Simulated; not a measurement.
# Na2Mn2Cl5, r2SCAN0: a self-consistent calculation at fixed positions

Program: an electronic-structure code (development build), plane waves with its own PAW datasets. The cell is a crystal's, with a point defect. It was generated, and needn't be a real material.

## Input

Lengths are in Å, energies in eV and positions fractional. Keys for the starting density, mixing and convergence are left out.

```yaml
crystal:
  lattice:
    - [6.631736, 0.217955, 0.070714]
    - [-3.127114, 5.474219, -0.090934]
    - [-3.186334, 1.691633, 6.230888]
  atoms:
    - { symbol: Na, position: [0.154194, 0.858511, 0.421844] }
    - { symbol: Na, position: [0.866544, 0.15832, 0.567287] }
    - { symbol: Mn, position: [0.330341, 0.659115, 0.020322] }
    - { symbol: Mn, position: [0.645098, 0.345871, 0.962107] }
    - { symbol: Cl, position: [0.460226, 0.939188, 0.237605] }
    - { symbol: Cl, position: [0.079421, 0.29863, 0.220878] }
    - { symbol: Cl, position: [0.725613, 0.536195, 0.244289] }
    - { symbol: Cl, position: [0.548009, 0.055421, 0.766409] }
    - { symbol: Cl, position: [0.27962, 0.437539, 0.785694] }
kpoints:
  mp_grid: { grid: [2, 2, 2], shift: [0, 0, 0] }
magnetization:
  spin_polarized: false
scf:
  occupations: { method: fermi_dirac }
hamiltonian:
  pseudopotentials: { kind: paw }
  xc: r2scan0
basis:
  ecutwfc: 500
```

## Result

The hybrid ran on the mesh above. Its free energy and density were then corrected to a 3×4×3 mesh, by adding the change that an r2SCAN run showed between the two meshes.

- Free energy: -16203.8879 eV per cell, -1800.4320 eV per atom (its zero depends on the PAW datasets)
- Valence electrons: 83
- k-points at the start of the run: 8
- Spin: not polarised

Electrons near each atom are the smooth valence density's integral over a sphere (radii in Å: Na 1.40, Mn 1.40, Cl 1.28). The spheres may overlap, only waves up to 11 Å⁻¹ are summed, and the values aren't ionic charges.

| Atom | Electrons |
|---|---|
| Na 1 | 8.24 |
| Na 2 | 8.21 |
| Mn 3 | 14.04 |
| Mn 4 | 14.01 |
| Cl 5 | 6.27 |
| Cl 6 | 6.26 |
| Cl 7 | 6.26 |
| Cl 8 | 6.26 |
| Cl 9 | 6.29 |

Long-wave Fourier components of the smooth valence density, as its integral over the cell times exp(-iG·r), in electrons:

| h k l | d, Å | Re | Im |
|---|---|---|---|
| 0 0 1 | 6.283 | 15.8 | -5.43 |
| 1 0 0 | 5.615 | -12.9 | -4.30 |
| 0 1 0 | 5.375 | -7.14 | -6.66 |
| 1 -1 -1 | 5.266 | -0.34 | 1.18 |
| 1 0 -1 | 4.961 | -18.6 | 3.69 |
| 1 -1 0 | 4.832 | -18.9 | 4.58 |
| 0 1 1 | 4.754 | -11.0 | 0.30 |
| 1 0 1 | 3.690 | -24.6 | -6.89 |
| 0 1 -1 | 3.635 | -30.7 | -0.65 |
| 1 -1 -2 | 3.537 | -24.4 | -2.69 |
| 1 1 0 | 3.337 | 25.1 | -3.17 |
| 2 -1 -1 | 3.310 | 28.2 | 4.28 |
| 1 0 -2 | 3.159 | -3.47 | 3.47 |
| 1 -1 1 | 3.158 | -9.42 | 0.33 |

This state isn't known to be the ground state.
